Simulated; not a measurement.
# CuZr2, PBE with spin-orbit coupling: a self-consistent calculation at fixed positions

Program: an electronic-structure code (development build), plane waves with its own PAW datasets. The cell matches entry 1524981 of the Crystallography Open Database, at 1.026 times its volume per atom.

## Input

Lengths are in Å, energies in eV and positions fractional. Keys for the starting density, mixing and convergence are left out.

```yaml
crystal:
  lattice:
    - [-1.62428418, 1.62428418, 5.64050888]
    - [1.62428418, -1.62428418, 5.64050888]
    - [1.62428418, 1.62428418, -5.64050888]
  atoms:
    - { symbol: Cu, position: [0.0, 0.0, 0.0], spin: 1, spin_axis: [0.2667, 0.2667, -0.92614] }
    - { symbol: Zr, position: [0.34, 0.34, 0.0] }
    - { symbol: Zr, position: [0.66, 0.66, 0.0] }
kpoints:
  mp_grid: { grid: [6, 6, 8], shift: [0.0, 0.0, 0.0] }
magnetization:
  noncollinear: true
  spin_orbit: true
scf:
  occupations: { method: fermi_dirac }
hamiltonian:
  pseudopotentials: { kind: paw_fr }
  xc: pbe
basis:
  ecutwfc: 420
```

## Result

- Free energy: -14995.3224 eV per cell, -4998.4408 eV per atom (its zero depends on the PAW datasets)
- Energy extrapolated to zero smearing: -14995.2897 eV per cell
- Valence electrons: 43
- k-points at the start of the run: 89
- Spin: spinor wavefunctions, with every site's spin moment under 0.01 μB

Electrons near each atom are the smooth valence density's integral over a sphere (radii in Å: Cu 1.40, Zr 1.40). The spheres may overlap, only waves up to 11 Å⁻¹ are summed, and the values aren't ionic charges.

| Atom | Electrons |
|---|---|
| Cu 1 | 18.56 |
| Zr 2 | 10.05 |
| Zr 3 | 10.05 |

Long-wave Fourier components of the smooth valence density, as its integral over the cell times exp(-iG·r), in electrons:

| h k l | d, Å | Re | Im |
|---|---|---|---|
| 1 1 -1 | 5.641 | 9.26 | 0.00 |
| 0 1 0 | 3.122 | 8.25 | 0.00 |
| 0 1 -1 | 3.122 | 8.25 | 0.00 |
| 1 0 0 | 3.122 | 8.25 | 0.00 |
| 1 0 -1 | 3.122 | 8.25 | 0.00 |
| 2 2 -2 | 2.820 | 7.27 | 0.00 |
| 1 2 -2 | 2.458 | 22.0 | 0.00 |
| 1 2 -1 | 2.458 | 22.0 | 0.00 |
| 2 1 -2 | 2.458 | 22.0 | 0.00 |
| 2 1 -1 | 2.458 | 22.0 | 0.00 |
| 0 0 1 | 2.297 | 20.6 | 0.00 |
| 1 -1 0 | 2.297 | 20.6 | 0.00 |
| 0 2 -1 | 2.127 | 8.88 | 0.00 |
| 1 1 0 | 2.127 | 8.88 | 0.00 |

This state isn't known to be the ground state.
